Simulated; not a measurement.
# Be2Te2, PBE: a self-consistent calculation at fixed positions

Program: an electronic-structure code (development build), plane waves with its own PAW datasets. The cell is a crystal's, with a point defect. It was generated, and needn't be a real material.

## Input

Lengths are in Å, energies in eV and positions fractional. Keys for the starting density, mixing and convergence are left out.

```yaml
crystal:
  lattice:
    - [-2.736368, 0.000392, 2.733938]
    - [2.72373, 0.000212, 2.7213]
    - [-0.00018, 5.472721, 0.000604]
  atoms:
    - { symbol: Be, position: [0.997033, 0.995488, 0.006484] }
    - { symbol: Te, position: [0.49329, 0.493614, 0.502745] }
    - { symbol: Be, position: [0.003009, 0.489671, 0.249026] }
    - { symbol: Te, position: [0.497962, 0.982947, 0.748042] }
kpoints:
  mp_grid: { grid: [5, 5, 4], shift: [0.5, 0.5, 0.5] }
magnetization:
  spin_polarized: false
scf:
  occupations: { method: fermi_dirac }
  lower_state_search: "off"
hamiltonian:
  pseudopotentials: { kind: paw }
  xc: pbe
basis:
  ecutwfc: 420
```

## Result

- Free energy: -14139.2368 eV per cell, -3534.8092 eV per atom (its zero depends on the PAW datasets)
- Energy extrapolated to zero smearing: -14139.2231 eV per cell
- Valence electrons: 36
- k-points at the start of the run: 50
- Spin: not polarised

Electrons near each atom are the smooth valence density's integral over a sphere (radii in Å: Be 1.31, Te 1.40). The spheres may overlap, only waves up to 11 Å⁻¹ are summed, and the values aren't ionic charges.

| Atom | Electrons |
|---|---|
| Be 1 | 1.82 |
| Te 2 | 14.71 |
| Be 3 | 1.85 |
| Te 4 | 14.71 |

Long-wave Fourier components of the smooth valence density, as its integral over the cell times exp(-iG·r), in electrons:

| h k l | d, Å | Re | Im |
|---|---|---|---|
| 0 0 1 | 5.473 | -11.9 | 11.9 |
| 1 0 0 | 3.868 | -20.5 | -0.62 |
| 0 1 0 | 3.850 | -0.06 | 0.71 |
| 1 0 1 | 3.159 | 10.7 | -10.3 |
| 1 0 -1 | 3.158 | 10.5 | 11.1 |
| 0 1 1 | 3.149 | 9.11 | 10.5 |
| 0 1 -1 | 3.149 | 11.3 | -9.70 |
| 0 0 2 | 2.736 | -0.01 | -0.63 |
| 1 -1 0 | 2.730 | 0.04 | 0.88 |
| 1 1 0 | 2.728 | 0.03 | -0.34 |
| 1 -1 1 | 2.443 | -8.07 | -7.33 |
| 1 -1 -1 | 2.443 | -6.67 | 7.28 |
| 1 1 1 | 2.441 | -6.45 | -7.90 |
| 1 1 -1 | 2.441 | -8.23 | 6.66 |

This state isn't known to be the ground state.
